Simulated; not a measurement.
# Ni4Ga4B2YCo3, a composed functional: a self-consistent calculation at fixed positions

Program: an electronic-structure code (development build), plane waves with its own PAW datasets. The cell is a stack of two films. It was generated, and needn't be a real material.

## Input

Lengths are in Å, energies in eV and positions fractional. Keys for the starting density, mixing and convergence are left out.

```yaml
crystal:
  lattice:
    - [3.04739, -0.001483, -7.0e-05]
    - [-0.002282, 4.692512, 0.003514]
    - [-0.0003, 0.009721, 12.962451]
  atoms:
    - { symbol: Ni, position: [0.022369, 0.607049, 0.066902] }
    - { symbol: Ni, position: [0.07437, 0.080882, 0.20577] }
    - { symbol: Ni, position: [0.043852, 0.577194, 0.352883] }
    - { symbol: Ni, position: [0.053186, 0.067715, 0.49217] }
    - { symbol: Ga, position: [0.543488, 0.086112, 0.066849] }
    - { symbol: Ga, position: [0.560024, 0.5526, 0.215563] }
    - { symbol: Ga, position: [0.558467, 0.063772, 0.349167] }
    - { symbol: Ga, position: [0.523007, 0.55443, 0.493672] }
    - { symbol: B, position: [0.205858, 0.87775, 0.925721] }
    - { symbol: B, position: [0.185462, 0.363303, 0.796336] }
    - { symbol: "Y", position: [0.197274, 0.876029, 0.662175] }
    - { symbol: Co, position: [0.676597, 0.396795, 0.662008] }
    - { symbol: Co, position: [0.691315, 0.122245, 0.867295] }
    - { symbol: Co, position: [0.708335, 0.647892, 0.859851] }
kpoints:
  mp_grid: { grid: [6, 4, 2], shift: [0.5, 0.5, 0.5] }
magnetization:
  spin_polarized: false
scf:
  occupations: { method: fermi_dirac, width: 0.1128 }
  lower_state_search: "off"
hamiltonian:
  pseudopotentials: { kind: paw }
  xc:
    exchange: { pbe: { weight: 1.0, kappa: 1.002, mu: 0.1096 } }
    correlation: pbesol
basis:
  ecutwfc: 420
```

## Result

- Free energy: -57500.0785 eV per cell, -4107.1485 eV per atom (its zero depends on the PAW datasets)
- Energy extrapolated to zero smearing: -57499.8650 eV per cell
- Valence electrons: 192
- k-points at the start of the run: 24
- Spin: not polarised

Electrons near each atom are the smooth valence density's integral over a sphere (radii in Å: Ni 1.38, Ga 1.40, B 1.15, Y 1.40, Co 1.39). The spheres may overlap, only waves up to 11 Å⁻¹ are summed, and the values aren't ionic charges.

| Atom | Electrons |
|---|---|
| Ni 1 | 17.47 |
| Ni 2 | 17.77 |
| Ni 3 | 17.79 |
| Ni 4 | 17.65 |
| Ga 5 | 12.15 |
| Ga 6 | 12.27 |
| Ga 7 | 12.25 |
| Ga 8 | 12.26 |
| B 9 | 2.89 |
| B 10 | 2.72 |
| Y 11 | 9.18 |
| Co 12 | 16.72 |
| Co 13 | 17.24 |
| Co 14 | 17.10 |

Long-wave Fourier components of the smooth valence density, as its integral over the cell times exp(-iG·r), in electrons:

| h k l | d, Å | Re | Im |
|---|---|---|---|
| 0 0 1 | 12.962 | -2.11 | -15.2 |
| 0 0 2 | 6.481 | -2.08 | 7.23 |
| 0 1 0 | 4.692 | -3.75 | -1.70 |
| 0 1 1 | 4.414 | 5.47 | 2.51 |
| 0 1 -1 | 4.410 | 0.60 | 11.0 |
| 0 0 3 | 4.321 | -15.1 | 0.01 |
| 0 1 2 | 3.804 | -1.48 | 8.91 |
| 0 1 -2 | 3.798 | 12.5 | 0.88 |
| 0 0 4 | 3.241 | -22.7 | -4.65 |
| 0 1 3 | 3.181 | -12.2 | 12.7 |
| 0 1 -3 | 3.176 | -23.8 | -3.14 |
| 1 0 0 | 3.047 | 6.23 | 21.9 |
| 1 0 -1 | 2.966 | 21.0 | 31.5 |
| 1 0 1 | 2.966 | -28.0 | -4.00 |

This state isn't known to be the ground state.
